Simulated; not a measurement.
# Cs6Ga2F12, r2SCAN: a self-consistent calculation at fixed positions

Program: an electronic-structure code (development build), plane waves with its own PAW datasets. The cell is strained, with displaced atoms. It was generated, and needn't be a real material.

## Input

Lengths are in Å, energies in eV and positions fractional. Keys for the starting density, mixing and convergence are left out.

```yaml
crystal:
  lattice:
    - [-4.623508, -0.077167, 4.614105]
    - [4.635141, -0.036914, 4.625738]
    - [0.040252, 9.393748, -0.114081]
  atoms:
    - { symbol: Cs, position: [0.003172, 0.509463, 0.749288] }
    - { symbol: Cs, position: [0.503359, 0.002712, 0.247425] }
    - { symbol: Cs, position: [0.000867, 0.494445, 0.256165] }
    - { symbol: Cs, position: [0.500283, 0.001377, 0.747807] }
    - { symbol: Cs, position: [0.994474, 0.001871, 0.00093] }
    - { symbol: Cs, position: [0.498954, 0.50197, 0.499993] }
    - { symbol: Ga, position: [0.004657, 0.997748, 0.502012] }
    - { symbol: Ga, position: [0.503088, 0.501877, 0.0025] }
    - { symbol: F, position: [0.294874, 0.709907, 0.001774] }
    - { symbol: F, position: [0.804117, 0.207123, 0.503642] }
    - { symbol: F, position: [0.998262, 0.99815, 0.70575] }
    - { symbol: F, position: [0.491782, 0.495796, 0.207092] }
    - { symbol: F, position: [0.207169, 0.787951, 0.501031] }
    - { symbol: F, position: [0.706059, 0.297097, 0.996254] }
    - { symbol: F, position: [0.999884, 0.986693, 0.293901] }
    - { symbol: F, position: [0.499902, 0.498018, 0.793515] }
    - { symbol: F, position: [0.19787, 0.19925, 0.497308] }
    - { symbol: F, position: [0.700575, 0.694364, 0.003146] }
    - { symbol: F, position: [0.290243, 0.299252, 0.997298] }
    - { symbol: F, position: [0.79289, 0.797202, 0.500066] }
kpoints:
  mp_grid: { grid: [3, 3, 2], shift: [0.5, 0.5, 0.0] }
magnetization:
  spin_polarized: false
scf:
  occupations: { method: fermi_dirac, width: 0.0343 }
  lower_state_search: "off"
hamiltonian:
  pseudopotentials: { kind: paw }
  xc: r2scan
basis:
  ecutwfc: 500
```

## Result

- Free energy: -51438.8501 eV per cell, -2571.9425 eV per atom (its zero depends on the PAW datasets)
- Energy extrapolated to zero smearing: -51438.8501 eV per cell
- Valence electrons: 164
- k-points at the start of the run: 10
- Spin: not polarised

Electrons near each atom are the smooth valence density's integral over a sphere (radii in Å: Cs 1.40, Ga 1.40, F 0.96). The spheres may overlap, only waves up to 11 Å⁻¹ are summed, and the values aren't ionic charges.

| Atom | Electrons |
|---|---|
| Cs 1 | 6.67 |
| Cs 2 | 6.66 |
| Cs 3 | 6.66 |
| Cs 4 | 6.66 |
| Cs 5 | 6.74 |
| Cs 6 | 6.74 |
| Ga 7 | 13.27 |
| Ga 8 | 13.27 |
| F 9 | 6.74 |
| F 10 | 6.75 |
| F 11 | 6.75 |
| F 12 | 6.75 |
| F 13 | 6.75 |
| F 14 | 6.76 |
| F 15 | 6.74 |
| F 16 | 6.74 |
| F 17 | 6.77 |
| F 18 | 6.78 |
| F 19 | 6.74 |
| F 20 | 6.75 |

Long-wave Fourier components of the smooth valence density, as its integral over the cell times exp(-iG·r), in electrons:

| h k l | d, Å | Re | Im |
|---|---|---|---|
| 0 0 1 | 9.391 | -0.39 | 0.08 |
| 0 1 0 | 6.548 | -0.57 | 0.76 |
| 1 0 0 | 6.531 | 0.56 | -0.35 |
| 1 0 -1 | 5.422 | -32.1 | 0.29 |
| 0 1 -1 | 5.400 | -32.1 | -0.81 |
| 0 1 1 | 5.343 | -31.7 | -0.24 |
| 1 0 1 | 5.304 | -32.9 | 0.83 |
| 0 0 2 | 4.696 | 40.1 | -0.64 |
| 1 -1 0 | 4.629 | 40.2 | 0.05 |
| 1 1 0 | 4.619 | 41.0 | -0.09 |
| 1 1 -1 | 4.186 | 0.00 | -0.53 |
| 1 -1 -1 | 4.167 | -0.14 | 0.20 |
| 1 -1 1 | 4.138 | 0.29 | -0.60 |
| 1 1 1 | 4.105 | 0.37 | 0.13 |

This state isn't known to be the ground state.
